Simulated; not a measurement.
# TaF3, r2SCAN: a self-consistent calculation at fixed positions

Program: an electronic-structure code (development build), plane waves with its own PAW datasets. The cell matches entry 2311073 of the Crystallography Open Database, at 1.008 times its volume per atom.

## Input

Lengths are in Å, energies in eV and positions fractional. Keys for the starting density, mixing and convergence are left out.

```yaml
crystal:
  lattice:
    - [3.91151929, 0.0, 0.0]
    - [0.0, 3.91151929, 0.0]
    - [0.0, 0.0, 3.91151929]
  atoms:
    - { symbol: Ta, position: [0.0, 0.0, 0.0] }
    - { symbol: F, position: [0.5, 0.0, 0.0] }
    - { symbol: F, position: [0.0, 0.5, 0.0] }
    - { symbol: F, position: [0.0, 0.0, 0.5] }
kpoints:
  mp_grid: { grid: [5, 5, 5], shift: [0.5, 0.5, 0.5] }
magnetization:
  spin_polarized: false
scf:
  occupations: { method: fermi_dirac }
  lower_state_search: "off"
hamiltonian:
  pseudopotentials: { kind: paw }
  xc: r2scan
basis:
  ecutwfc: 500
```

## Result

- Free energy: -12374.7010 eV per cell, -3093.6753 eV per atom (its zero depends on the PAW datasets)
- Energy extrapolated to zero smearing: -12374.6298 eV per cell
- Valence electrons: 34
- k-points at the start of the run: 10
- Spin: not polarised

Electrons near each atom are the smooth valence density's integral over a sphere (radii in Å: Ta 1.40, F 0.96). The spheres may overlap, only waves up to 11 Å⁻¹ are summed, and the values aren't ionic charges.

| Atom | Electrons |
|---|---|
| Ta 1 | 12.14 |
| F 2 | 6.86 |
| F 3 | 6.86 |
| F 4 | 6.86 |

Long-wave Fourier components of the smooth valence density, as its integral over the cell times exp(-iG·r), in electrons:

| h k l | d, Å | Re | Im |
|---|---|---|---|
| 0 0 1 | 3.912 | 14.4 | 0.00 |
| 0 1 0 | 3.912 | 14.4 | 0.00 |
| 1 0 0 | 3.912 | 14.4 | 0.00 |
| 0 1 1 | 2.766 | 0.78 | 0.00 |
| 0 1 -1 | 2.766 | 0.78 | 0.00 |
| 1 0 1 | 2.766 | 0.78 | 0.00 |
| 1 0 -1 | 2.766 | 0.78 | 0.00 |
| 1 1 0 | 2.766 | 0.78 | 0.00 |
| 1 -1 0 | 2.766 | 0.78 | 0.00 |
| 1 1 1 | 2.258 | -9.01 | 0.00 |
| 1 1 -1 | 2.258 | -9.01 | 0.00 |
| 1 -1 1 | 2.258 | -9.01 | 0.00 |
| 1 -1 -1 | 2.258 | -9.01 | 0.00 |
| 0 0 2 | 1.956 | 15.1 | 0.00 |

This state isn't known to be the ground state.
